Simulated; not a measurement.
# O6F2Be4B2, r2SCAN: a self-consistent calculation at fixed positions

Program: an electronic-structure code (development build), plane waves with its own PAW datasets. The cell is strained, with displaced atoms. It was generated, and needn't be a real material.

## Input

Lengths are in Å, energies in eV and positions fractional. Keys for the starting density, mixing and convergence are left out.

```yaml
crystal:
  lattice:
    - [3.723705, 2.201118, 0.025546]
    - [3.681042, -2.127238, 0.012688]
    - [2.419778, 0.000469, -8.159771]
  atoms:
    - { symbol: O, position: [0.072236, 0.932172, 0.251041] }
    - { symbol: O, position: [0.932468, 0.059611, 0.75349] }
    - { symbol: F, position: [0.502347, 0.005344, 0.993529] }
    - { symbol: F, position: [0.014754, 0.499471, 0.50017] }
    - { symbol: Be, position: [0.433565, 0.939693, 0.178694] }
    - { symbol: Be, position: [0.063247, 0.5546, 0.31856] }
    - { symbol: Be, position: [0.556752, 0.069404, 0.812287] }
    - { symbol: Be, position: [0.937892, 0.439568, 0.682719] }
    - { symbol: B, position: [0.764825, 0.253572, 0.244236] }
    - { symbol: B, position: [0.247906, 0.74024, 0.750986] }
    - { symbol: O, position: [0.55303, 0.741201, 0.753773] }
    - { symbol: O, position: [0.244829, 0.459126, 0.743962] }
    - { symbol: O, position: [0.431151, 0.258692, 0.244743] }
    - { symbol: O, position: [0.758355, 0.554383, 0.242498] }
kpoints:
  mp_grid: { grid: [5, 5, 3], shift: [0.5, 0.5, 0.5] }
magnetization:
  spin_polarized: false
scf:
  occupations: { method: fermi_dirac, width: 0.0236 }
  lower_state_search: "off"
hamiltonian:
  pseudopotentials: { kind: paw }
  xc: r2scan
basis:
  ecutwfc: 500
```

## Result

- Free energy: -5736.6838 eV per cell, -409.7631 eV per atom (its zero depends on the PAW datasets)
- Energy extrapolated to zero smearing: -5736.6838 eV per cell
- Valence electrons: 64
- k-points at the start of the run: 38
- Spin: not polarised

Electrons near each atom are the smooth valence density's integral over a sphere (radii in Å: O 0.95, F 0.96, Be 1.31, B 1.15). The spheres may overlap, only waves up to 11 Å⁻¹ are summed, and the values aren't ionic charges.

| Atom | Electrons |
|---|---|
| O 1 | 6.10 |
| O 2 | 6.09 |
| F 3 | 6.90 |
| F 4 | 6.90 |
| Be 5 | 5.57 |
| Be 6 | 5.73 |
| Be 7 | 5.66 |
| Be 8 | 5.58 |
| B 9 | 5.74 |
| B 10 | 6.39 |
| O 11 | 6.11 |
| O 12 | 6.22 |
| O 13 | 6.04 |
| O 14 | 6.16 |

Long-wave Fourier components of the smooth valence density, as the integral over the cell of the density times exp(-iG·r), in electrons:

| h k l | d, Å | Re | Im |
|---|---|---|---|
| 0 0 1 | 8.172 | 0.57 | 0.34 |
| 0 0 2 | 4.086 | -24.9 | -0.35 |
| 1 0 0 | 3.731 | 0.33 | -1.17 |
| 0 1 0 | 3.663 | -1.03 | 0.37 |
| 1 1 1 | 3.654 | -0.63 | 0.13 |
| 1 0 1 | 3.592 | -9.30 | 0.53 |
| 1 1 0 | 3.554 | -7.57 | 0.89 |
| 0 1 1 | 3.545 | 7.89 | -0.03 |
| 1 0 -1 | 3.226 | -16.0 | 1.63 |
| 0 1 -1 | 3.171 | 16.8 | -0.33 |
| 1 1 2 | 3.153 | -16.6 | 0.78 |
| 1 0 2 | 2.973 | -0.41 | -0.02 |
| 1 1 -1 | 2.970 | 0.56 | -1.24 |
| 0 1 2 | 2.955 | 0.42 | 0.65 |

This state isn't known to be the ground state.
